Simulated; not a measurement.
# Ca5SrN2P2, r2SCAN: a self-consistent calculation at fixed positions

Program: an electronic-structure code (development build), plane waves with its own PAW datasets. The cell is a crystal's, with a point defect. It was generated, and needn't be a real material.

## Input

Lengths are in Å, energies in eV and positions fractional. Keys for the starting density, mixing and convergence are left out.

```yaml
crystal:
  lattice:
    - [4.829296, -0.021684, -4.839756]
    - [-0.011414, 4.847346, 0.010269]
    - [4.826728, -0.001145, 4.837188]
  atoms:
    - { symbol: Ca, position: [0.256406, 0.483196, 0.748257] }
    - { symbol: Ca, position: [0.729436, 0.482685, 0.258865] }
    - { symbol: Ca, position: [0.008711, 0.999712, 0.486092] }
    - { symbol: Ca, position: [0.521503, 0.975461, 0.004635] }
    - { symbol: Ca, position: [0.232856, 0.509819, 0.260231] }
    - { symbol: Sr, position: [0.751305, 0.464265, 0.751733] }
    - { symbol: "N", position: [0.996921, 0.514647, 0.506054] }
    - { symbol: "N", position: [0.499852, 0.4972, 0.987398] }
    - { symbol: P, position: [0.002776, 0.947587, 0.991656] }
    - { symbol: P, position: [0.492817, 0.02684, 0.469593] }
kpoints:
  mp_grid: { grid: [3, 4, 3], shift: [0.0, 0.5, 0.5] }
magnetization:
  spin_polarized: false
scf:
  occupations: { method: fermi_dirac, width: 0.0484 }
  lower_state_search: "off"
hamiltonian:
  pseudopotentials: { kind: paw }
  xc: r2scan
basis:
  ecutwfc: 500
```

## Result

- Free energy: -14962.4979 eV per cell, -1496.2498 eV per atom (its zero depends on the PAW datasets)
- Energy extrapolated to zero smearing: -14962.4979 eV per cell
- Valence electrons: 80
- k-points at the start of the run: 18
- Spin: not polarised

Electrons near each atom are the smooth valence density's integral over a sphere (radii in Å: Ca 1.40, Sr 1.40, N 1.02, P 1.39). The spheres may overlap, only waves up to 11 Å⁻¹ are summed, and the values aren't ionic charges.

| Atom | Electrons |
|---|---|
| Ca 1 | 8.51 |
| Ca 2 | 8.49 |
| Ca 3 | 8.49 |
| Ca 4 | 8.51 |
| Ca 5 | 8.50 |
| Sr 6 | 8.21 |
| N 7 | 4.84 |
| N 8 | 4.83 |
| P 9 | 4.27 |
| P 10 | 4.30 |

Long-wave Fourier components of the smooth valence density, as its integral over the cell times exp(-iG·r), in electrons:

| h k l | d, Å | Re | Im |
|---|---|---|---|
| 1 0 0 | 6.837 | -0.38 | 0.16 |
| 0 0 1 | 6.833 | -0.90 | -1.32 |
| 0 1 0 | 4.847 | -16.8 | -0.62 |
| 1 0 -1 | 4.838 | -17.7 | 1.49 |
| 1 0 1 | 4.828 | -16.8 | 1.84 |
| 1 -1 0 | 3.966 | -1.26 | 0.03 |
| 0 1 -1 | 3.954 | -0.95 | 2.95 |
| 0 1 1 | 3.953 | 2.33 | 1.12 |
| 1 1 0 | 3.942 | 2.03 | 2.24 |
| 1 -1 -1 | 3.432 | 1.58 | 1.09 |
| 1 -1 1 | 3.429 | -0.44 | 2.98 |
| 2 0 0 | 3.418 | 1.40 | -4.35 |
| 1 1 -1 | 3.417 | 1.06 | 0.28 |
| 0 0 2 | 3.417 | 1.05 | 3.65 |

This state isn't known to be the ground state.
